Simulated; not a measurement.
# Ga4As4H2Al2Sr, r2SCAN: a self-consistent calculation at fixed positions

Program: an electronic-structure code (development build), plane waves with its own PAW datasets. The cell is a stack of two films. It was generated, and needn't be a real material.

## Input

Lengths are in Å, energies in eV and positions fractional. Keys for the starting density, mixing and convergence are left out.

```yaml
crystal:
  lattice:
    - [4.232922, 0.00772, -0.005962]
    - [2.123144, 3.680045, 0.013284]
    - [-0.024073, 0.075834, 17.077278]
  atoms:
    - { symbol: Ga, position: [0.496461, 0.554513, 0.060939] }
    - { symbol: Ga, position: [0.854439, 0.901653, 0.234662] }
    - { symbol: Ga, position: [0.194346, 0.220574, 0.397509] }
    - { symbol: Ga, position: [0.523348, 0.570897, 0.570363] }
    - { symbol: As, position: [0.855048, 0.89763, 0.10214] }
    - { symbol: As, position: [0.157064, 0.247252, 0.270617] }
    - { symbol: As, position: [0.513656, 0.562553, 0.439564] }
    - { symbol: As, position: [0.854128, 0.899973, 0.603611] }
    - { symbol: H, position: [0.281725, 0.632452, 0.803561] }
    - { symbol: H, position: [0.612822, 0.961139, 0.746113] }
    - { symbol: Al, position: [0.274436, 0.648688, 0.917676] }
    - { symbol: Al, position: [0.6135, 0.958522, 0.943439] }
    - { symbol: Sr, position: [0.942211, 0.298836, 0.776649] }
kpoints:
  mp_grid: { grid: [5, 5, 1], shift: [0.0, 0.5, 0.0] }
magnetization:
  spin_polarized: false
scf:
  occupations: { method: fermi_dirac, width: 0.0233 }
  lower_state_search: "off"
hamiltonian:
  pseudopotentials: { kind: paw }
  xc: r2scan
basis:
  ecutwfc: 500
```

## Result

- Free energy: -39288.2168 eV per cell, -3022.1705 eV per atom (its zero depends on the PAW datasets)
- Energy extrapolated to zero smearing: -39288.2153 eV per cell
- Valence electrons: 130
- k-points at the start of the run: 13
- Spin: not polarised

Electrons near each atom are the smooth valence density's integral over a sphere (radii in Å: Ga 1.40, As 1.40, H 0.66, Al 1.40, Sr 1.40). The spheres may overlap, only waves up to 11 Å⁻¹ are summed, and the values aren't ionic charges.

| Atom | Electrons |
|---|---|
| Ga 1 | 12.06 |
| Ga 2 | 12.23 |
| Ga 3 | 12.31 |
| Ga 4 | 12.24 |
| As 5 | 14.31 |
| As 6 | 14.39 |
| As 7 | 14.31 |
| As 8 | 14.09 |
| H 9 | 0.65 |
| H 10 | 0.62 |
| Al 11 | 2.30 |
| Al 12 | 2.17 |
| Sr 13 | 8.01 |

Long-wave Fourier components of the smooth valence density, as its integral over the cell times exp(-iG·r), in electrons:

| h k l | d, Å | Re | Im |
|---|---|---|---|
| 0 0 1 | 17.077 | -17.2 | -25.8 |
| 0 0 2 | 8.538 | 5.44 | -15.2 |
| 0 0 3 | 5.692 | -0.90 | -3.48 |
| 0 0 4 | 4.269 | -4.41 | -20.1 |
| 0 1 0 | 3.676 | -1.46 | 6.60 |
| 1 1 0 | 3.674 | 11.0 | 3.29 |
| 1 0 0 | 3.663 | 2.07 | 10.6 |
| 0 1 1 | 3.600 | 1.88 | -1.55 |
| 1 1 1 | 3.593 | 4.21 | 23.3 |
| 1 1 -1 | 3.591 | -3.71 | 2.08 |
| 0 1 -1 | 3.587 | 14.5 | 12.2 |
| 1 0 -1 | 3.586 | 16.3 | 13.3 |
| 1 0 1 | 3.576 | -1.75 | 0.24 |
| 0 0 5 | 3.415 | 17.3 | -22.9 |

This state isn't known to be the ground state.
